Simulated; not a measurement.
# B12P11Si, r2SCAN: a self-consistent calculation at fixed positions

Program: an electronic-structure code (development build), plane waves with its own PAW datasets. The cell is a crystal's, with a point defect. It was generated, and needn't be a real material.

## Input

Lengths are in Å, energies in eV and positions fractional. Keys for the starting density, mixing and convergence are left out.

```yaml
crystal:
  lattice:
    - [0.0, 4.55722674, 4.55722674]
    - [4.55722674, 0.0, 4.55722674]
    - [6.8358401, 6.8358401, 0.0]
  atoms:
    - { symbol: B, position: [0.0, 0.0, 0.0] }
    - { symbol: B, position: [0.0, 0.0, 0.333333333] }
    - { symbol: B, position: [0.0, 0.0, 0.666666667] }
    - { symbol: B, position: [0.0, 0.5, 0.0] }
    - { symbol: B, position: [0.0, 0.5, 0.333333333] }
    - { symbol: B, position: [0.019522, 0.493492667, 0.662328444] }
    - { symbol: B, position: [0.5, 0.0, 0.0] }
    - { symbol: B, position: [0.5, 0.0, 0.333333333] }
    - { symbol: B, position: [0.493492667, 0.019522, 0.662328444] }
    - { symbol: B, position: [0.493492667, 0.493492667, 0.013014667] }
    - { symbol: B, position: [0.5, 0.5, 0.333333333] }
    - { symbol: B, position: [0.493492667, 0.493492667, 0.662328444] }
    - { symbol: P, position: [0.125, 0.125, 0.083333333] }
    - { symbol: P, position: [0.125, 0.125, 0.416666667] }
    - { symbol: P, position: [0.125, 0.125, 0.75] }
    - { symbol: P, position: [0.125, 0.625, 0.083333333] }
    - { symbol: P, position: [0.125, 0.625, 0.416666667] }
    - { symbol: P, position: [0.125, 0.625, 0.75] }
    - { symbol: P, position: [0.625, 0.125, 0.083333333] }
    - { symbol: P, position: [0.625, 0.125, 0.416666667] }
    - { symbol: P, position: [0.625, 0.125, 0.75] }
    - { symbol: P, position: [0.625, 0.625, 0.083333333] }
    - { symbol: P, position: [0.625, 0.625, 0.416666667] }
    - { symbol: Si, position: [0.625, 0.625, 0.75], spin: 1.0 }
kpoints:
  mp_grid: { grid: [4, 4, 3], shift: [0.5, 0.5, 0.5] }
magnetization:
  spin_polarized: true
scf:
  occupations: { method: fermi_dirac, width: 0.0854 }
hamiltonian:
  pseudopotentials: { kind: paw }
  xc: r2scan
basis:
  ecutwfc: 500
```

## Result

- Free energy: -10878.1001 eV per cell, -453.2542 eV per atom (its zero depends on the PAW datasets)
- Energy extrapolated to zero smearing: -10878.0684 eV per cell
- Valence electrons: 95
- k-points at the start of the run: 16
- Spin: collinear, with every site's spin moment under 0.01 μB

Electrons near each atom are the smooth valence density's integral over a sphere (radii in Å: B 1.15, P 1.39, Si 1.40). The spheres may overlap, only waves up to 11 Å⁻¹ are summed, and the values aren't ionic charges.

| Atom | Electrons |
|---|---|
| B 1 | 3.27 |
| B 2 | 3.26 |
| B 3 | 3.26 |
| B 4 | 3.27 |
| B 5 | 3.26 |
| B 6 | 3.30 |
| B 7 | 3.27 |
| B 8 | 3.26 |
| B 9 | 3.30 |
| B 10 | 3.31 |
| B 11 | 3.27 |
| B 12 | 3.30 |
| P 13 | 5.18 |
| P 14 | 5.18 |
| P 15 | 5.22 |
| P 16 | 5.20 |
| P 17 | 5.20 |
| P 18 | 5.22 |
| P 19 | 5.20 |
| P 20 | 5.20 |
| P 21 | 5.22 |
| P 22 | 5.21 |
| P 23 | 5.20 |
| Si 24 | 3.77 |

Long-wave Fourier components of the smooth valence density, as its integral over the cell times exp(-iG·r), in electrons:

| h k l | d, Å | Re | Im |
|---|---|---|---|
| 0 0 1 | 7.893 | -0.21 | -1.23 |
| 1 1 1 | 5.581 | -1.29 | -0.30 |
| 0 1 0 | 5.262 | 0.51 | -1.17 |
| 1 0 0 | 5.262 | 0.51 | -1.17 |
| 0 1 1 | 5.262 | 1.07 | 0.96 |
| 1 0 1 | 5.262 | 1.07 | 0.96 |
| 1 1 0 | 4.557 | 0.01 | 1.52 |
| 1 1 2 | 4.557 | 0.41 | -1.16 |
| 0 0 2 | 3.947 | 1.01 | -0.55 |
| 0 1 -1 | 3.829 | -0.83 | -0.57 |
| 1 0 -1 | 3.829 | -0.83 | -0.57 |
| 0 1 2 | 3.829 | -0.96 | 1.02 |
| 1 0 2 | 3.829 | -0.96 | 1.02 |
| 1 -1 0 | 3.222 | -0.64 | 0.00 |

This state isn't known to be the ground state.
